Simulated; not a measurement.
# Tb3NIn, r2SCAN: a self-consistent calculation at fixed positions

Program: an electronic-structure code (development build), plane waves with its own PAW datasets. The cell is a slab in vacuum. It was generated, and needn't be a real material.

## Input

Lengths are in Å, energies in eV and positions fractional. Keys for the starting density, mixing and convergence are left out.

```yaml
crystal:
  lattice:
    - [4.886376, 0.0, 0.0]
    - [0.174988, 4.881241, 0.0]
    - [0.0, 0.0, 19.44509943]
  atoms:
    - { symbol: Tb, position: [0.492, 9.2e-05, 0.56287187], spin: 6.0 }
    - { symbol: Tb, position: [0.515186, 0.52939, 0.43712813], spin: 6.0 }
    - { symbol: Tb, position: [0.981981, 0.520395, 0.56037949], spin: 6.0 }
    - { symbol: "N", position: [0.472113, 0.509855, 0.55941401], spin: 0.0 }
    - { symbol: In, position: [0.994611, 0.994309, 0.4376967], spin: 0.0 }
kpoints:
  mp_grid: { grid: [4, 4, 1], shift: [0.0, 0.0, 0.0] }
magnetization:
  spin_polarized: true
scf:
  occupations: { method: gaussian, width: 0.2509 }
hamiltonian:
  pseudopotentials: { kind: paw }
  xc: r2scan
efield:
  axis: 3
  dipole_correction: true
basis:
  ecutwfc: 500
```

## Result

- Free energy: -35869.7040 eV per cell, -7173.9408 eV per atom (its zero depends on the PAW datasets)
- Energy extrapolated to zero smearing: -35869.6296 eV per cell
- Valence electrons: 75
- k-points at the start of the run: 10
- Spin: collinear
- Total spin moment of the cell: about 18.8 μB

Electrons near each atom are the smooth valence density's integral over a sphere (radii in Å: Tb 1.40, N 1.02, In 1.40). The spheres may overlap, only waves up to 11 Å⁻¹ are summed, and the values aren't ionic charges. The spin moments are the program's own, from other spheres that don't overlap.

| Atom | Electrons | Spin moment, μB |
|---|---|---|
| Tb 1 | 16.72 | 5.93 |
| Tb 2 | 16.67 | 5.84 |
| Tb 3 | 16.73 | 5.93 |
| N 4 | 4.81 | -0.09 |
| In 5 | 11.47 | -0.05 |

Long-wave Fourier components of the smooth valence density, as its integral over the cell times exp(-iG·r), in electrons:

| h k l | d, Å | Re | Im |
|---|---|---|---|
| 0 0 1 | 19.445 | -68.4 | 3.83 |
| 0 0 2 | 9.723 | 50.5 | -6.91 |
| 0 0 3 | 6.482 | -26.2 | 8.75 |
| 1 0 0 | 4.883 | -8.90 | 1.98 |
| 0 1 0 | 4.881 | -8.58 | 5.37 |
| 0 0 4 | 4.861 | 1.23 | -9.18 |
| 1 0 1 | 4.736 | 8.76 | -1.94 |
| 1 0 -1 | 4.736 | 7.53 | -1.68 |
| 0 1 1 | 4.734 | 8.39 | -4.64 |
| 0 1 -1 | 4.734 | 7.66 | -5.19 |
| 1 0 2 | 4.364 | -7.12 | 1.49 |
| 1 0 -2 | 4.364 | -4.91 | 1.20 |
| 0 1 2 | 4.362 | -7.07 | 3.22 |
| 0 1 -2 | 4.362 | -5.75 | 4.15 |

This state isn't known to be the ground state. An open f shell has many self-consistent states, and a run often ends in a higher one.
